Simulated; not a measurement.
# InKSe2, PBE: a self-consistent calculation at fixed positions

Program: an electronic-structure code (development build), plane waves with its own PAW datasets. The cell is a known structure type with other elements put in, then strained and with its atoms displaced. It was generated, and needn't be a real material.

## Input

Lengths are in Å, energies in eV and positions fractional. Keys for the starting density, mixing and convergence are left out.

```yaml
crystal:
  lattice:
    - [2.057652, 3.561722, -0.010323]
    - [-2.091444, 3.581232, 0.041939]
    - [-0.079847, -2.349163, 7.312996]
  atoms:
    - { symbol: In, position: [0.036747, 0.980471, 0.003669] }
    - { symbol: K, position: [0.453109, 0.52917, 0.49238] }
    - { symbol: Se, position: [0.230247, 0.302216, 0.787515] }
    - { symbol: Se, position: [0.759351, 0.734772, 0.238243] }
kpoints:
  mp_grid: { grid: [5, 5, 3], shift: [0.0, 0.0, 0.5] }
magnetization:
  spin_polarized: false
scf:
  occupations: { method: fermi_dirac }
  lower_state_search: "off"
hamiltonian:
  pseudopotentials: { kind: paw }
  xc: pbe
basis:
  ecutwfc: 420
```

## Result

- Free energy: -18076.7715 eV per cell, -4519.1929 eV per atom (its zero depends on the PAW datasets)
- Energy extrapolated to zero smearing: -18076.7712 eV per cell
- Valence electrons: 54
- k-points at the start of the run: 38
- Spin: not polarised

Electrons near each atom are the smooth valence density's integral over a sphere (radii in Å: In 1.40, K 1.40, Se 1.40). The spheres may overlap, only waves up to 11 Å⁻¹ are summed, and the values aren't ionic charges.

| Atom | Electrons |
|---|---|
| In 1 | 11.21 |
| K 2 | 7.93 |
| Se 3 | 14.99 |
| Se 4 | 15.00 |

Long-wave Fourier components of the smooth valence density, as the integral over the cell of the density times exp(-iG·r), in electrons:

| h k l | d, Å | Re | Im |
|---|---|---|---|
| 0 0 1 | 7.322 | 8.26 | -1.04 |
| 0 0 2 | 3.661 | -8.48 | 3.92 |
| 0 1 0 | 3.569 | -2.28 | 2.69 |
| 1 1 -1 | 3.520 | 1.89 | -1.09 |
| 1 0 0 | 3.517 | 4.95 | -3.49 |
| 1 0 -1 | 3.415 | -9.18 | -2.95 |
| 1 1 0 | 3.405 | -9.53 | 1.68 |
| 0 1 -1 | 3.396 | -9.88 | 0.76 |
| 0 1 1 | 3.048 | 32.9 | -3.98 |
| 1 1 -2 | 2.982 | 33.8 | 1.29 |
| 1 0 1 | 2.971 | 33.5 | -1.25 |
| 1 0 -2 | 2.795 | -5.67 | -3.82 |
| 1 1 1 | 2.783 | -3.24 | -0.73 |
| 0 1 -2 | 2.750 | 0.37 | 2.35 |

This state isn't known to be the ground state.
